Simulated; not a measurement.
# Sc2Ge2Au2, r2SCAN: a self-consistent calculation at fixed positions

Program: an electronic-structure code (development build), plane waves with its own PAW datasets. The cell is a slab in vacuum. It was generated, and needn't be a real material.

## Input

Lengths are in Å, energies in eV and positions fractional. Keys for the starting density, mixing and convergence are left out.

```yaml
crystal:
  lattice:
    - [4.249361, 0.0, 0.0]
    - [-0.052869, -6.622995, 0.0]
    - [0.0, 0.0, 16.180869]
  atoms:
    - { symbol: Sc, position: [0.094792, 0.016505, 0.041993] }
    - { symbol: Sc, position: [0.081387, 0.515949, 0.02677] }
    - { symbol: Ge, position: [0.554279, 0.27418, 0.12041] }
    - { symbol: Ge, position: [0.153482, 0.814675, 0.204942] }
    - { symbol: Au, position: [0.602058, 0.717807, 0.108683] }
    - { symbol: Au, position: [0.111645, 0.208727, 0.18324] }
kpoints:
  mp_grid: { grid: [4, 3, 1], shift: [0.0, 0.5, 0.0] }
magnetization:
  spin_polarized: false
scf:
  occupations: { method: fermi_dirac }
  lower_state_search: "off"
hamiltonian:
  pseudopotentials: { kind: paw }
  xc: r2scan
basis:
  ecutwfc: 500
```

## Result

- Free energy: -39210.9382 eV per cell, -6535.1564 eV per atom (its zero depends on the PAW datasets)
- Energy extrapolated to zero smearing: -39210.7988 eV per cell
- Valence electrons: 88
- k-points at the start of the run: 7
- Spin: not polarised

Electrons near each atom are the smooth valence density's integral over a sphere (radii in Å: Sc 1.40, Ge 1.40, Au 1.40). The spheres may overlap, only waves up to 11 Å⁻¹ are summed, and the values aren't ionic charges.

| Atom | Electrons |
|---|---|
| Sc 1 | 9.39 |
| Sc 2 | 9.33 |
| Ge 3 | 13.28 |
| Ge 4 | 12.71 |
| Au 5 | 17.90 |
| Au 6 | 18.12 |

Long-wave Fourier components of the smooth valence density, as its integral over the cell times exp(-iG·r), in electrons:

| h k l | d, Å | Re | Im |
|---|---|---|---|
| 0 0 1 | 16.181 | 56.8 | -56.2 |
| 0 0 2 | 8.090 | -0.62 | -59.1 |
| 0 1 0 | 6.623 | 4.10 | -0.61 |
| 0 1 1 | 6.129 | -2.95 | -5.77 |
| 0 1 -1 | 6.129 | 0.88 | 6.45 |
| 0 0 3 | 5.394 | -25.9 | -21.7 |
| 0 1 2 | 5.125 | -10.5 | 1.36 |
| 0 1 -2 | 5.125 | -5.90 | 5.54 |
| 1 0 0 | 4.249 | 8.31 | -14.3 |
| 0 1 3 | 4.182 | -4.41 | 12.7 |
| 0 1 -3 | 4.182 | -7.32 | 0.15 |
| 1 0 1 | 4.110 | -8.90 | -9.21 |
| 1 0 -1 | 4.110 | 13.4 | -0.27 |
| 0 0 4 | 4.045 | -11.4 | 5.32 |

This state isn't known to be the ground state.
